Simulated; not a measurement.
# Al4Hg2Se8, RPBE: a self-consistent calculation at fixed positions

Program: an electronic-structure code (development build), plane waves with its own PAW datasets. The cell is strained, with displaced atoms. It was generated, and needn't be a real material.

## Input

Lengths are in Å, energies in eV and positions fractional. Keys for the starting density, mixing and convergence are left out.

```yaml
crystal:
  lattice:
    - [-3.016553, 8.530534, 5.248951]
    - [5.848224, 0.036927, -0.157137]
    - [3.090407, 3.001084, -5.460935]
  atoms:
    - { symbol: Al, position: [0.367071, 0.264454, 0.862915] }
    - { symbol: Al, position: [0.88685, 0.255587, 0.396806] }
    - { symbol: Hg, position: [0.999402, 0.996242, 0.007446] }
    - { symbol: Hg, position: [0.507051, 0.009031, 0.506172] }
    - { symbol: Se, position: [0.196802, 0.405257, 0.919216] }
    - { symbol: Se, position: [0.69652, 0.4063, 0.456004] }
    - { symbol: Se, position: [0.266969, 0.10285, 0.5837] }
    - { symbol: Se, position: [0.790158, 0.103304, 0.07166] }
    - { symbol: Se, position: [0.445632, 0.875588, 0.158299] }
    - { symbol: Se, position: [0.94122, 0.883455, 0.651974] }
    - { symbol: Se, position: [0.089122, 0.639416, 0.332796] }
    - { symbol: Se, position: [0.555408, 0.622877, 0.824551] }
    - { symbol: Al, position: [0.233388, 0.467716, 0.270214] }
    - { symbol: Al, position: [0.757721, 0.516678, 0.76001] }
kpoints:
  mp_grid: { grid: [2, 4, 3], shift: [0.0, 0.0, 0.0] }
magnetization:
  spin_polarized: false
scf:
  occupations: { method: fermi_dirac }
  lower_state_search: "off"
hamiltonian:
  pseudopotentials: { kind: paw }
  xc: rpbe
basis:
  ecutwfc: 420
```

## Result

- Free energy: -73626.4147 eV per cell, -5259.0296 eV per atom (its zero depends on the PAW datasets)
- Energy extrapolated to zero smearing: -73626.4145 eV per cell
- Valence electrons: 180
- k-points at the start of the run: 14
- Spin: not polarised

Electrons near each atom are the smooth valence density's integral over a sphere (radii in Å: Al 1.40, Hg 1.40, Se 1.40). The spheres may overlap, only waves up to 11 Å⁻¹ are summed, and the values aren't ionic charges.

| Atom | Electrons |
|---|---|
| Al 1 | 2.25 |
| Al 2 | 2.11 |
| Hg 3 | 18.68 |
| Hg 4 | 18.67 |
| Se 5 | 15.16 |
| Se 6 | 15.14 |
| Se 7 | 15.12 |
| Se 8 | 15.02 |
| Se 9 | 14.99 |
| Se 10 | 15.24 |
| Se 11 | 15.22 |
| Se 12 | 15.21 |
| Al 13 | 2.29 |
| Al 14 | 2.21 |

Long-wave Fourier components of the smooth valence density, as its integral over the cell times exp(-iG·r), in electrons:

| h k l | d, Å | Re | Im |
|---|---|---|---|
| 1 0 0 | 9.983 | 1.15 | -2.26 |
| 0 0 1 | 6.143 | -2.26 | 4.24 |
| 1 0 -1 | 5.321 | 15.9 | 0.46 |
| 1 -1 -1 | 5.242 | 22.5 | 2.67 |
| 0 1 1 | 5.161 | 4.18 | -1.98 |
| 1 0 1 | 5.147 | 20.6 | -3.71 |
| 0 1 0 | 5.007 | 30.3 | 3.33 |
| 1 -1 0 | 5.003 | 2.18 | 2.92 |
| 2 0 0 | 4.991 | 20.4 | -9.21 |
| 2 -1 -1 | 4.252 | -7.02 | -1.22 |
| 1 1 1 | 4.125 | 29.8 | 2.04 |
| 1 1 0 | 4.086 | 4.81 | 1.44 |
| 2 -1 0 | 4.080 | 31.9 | -5.04 |
| 2 0 -1 | 3.946 | 3.46 | 7.19 |

This state isn't known to be the ground state.
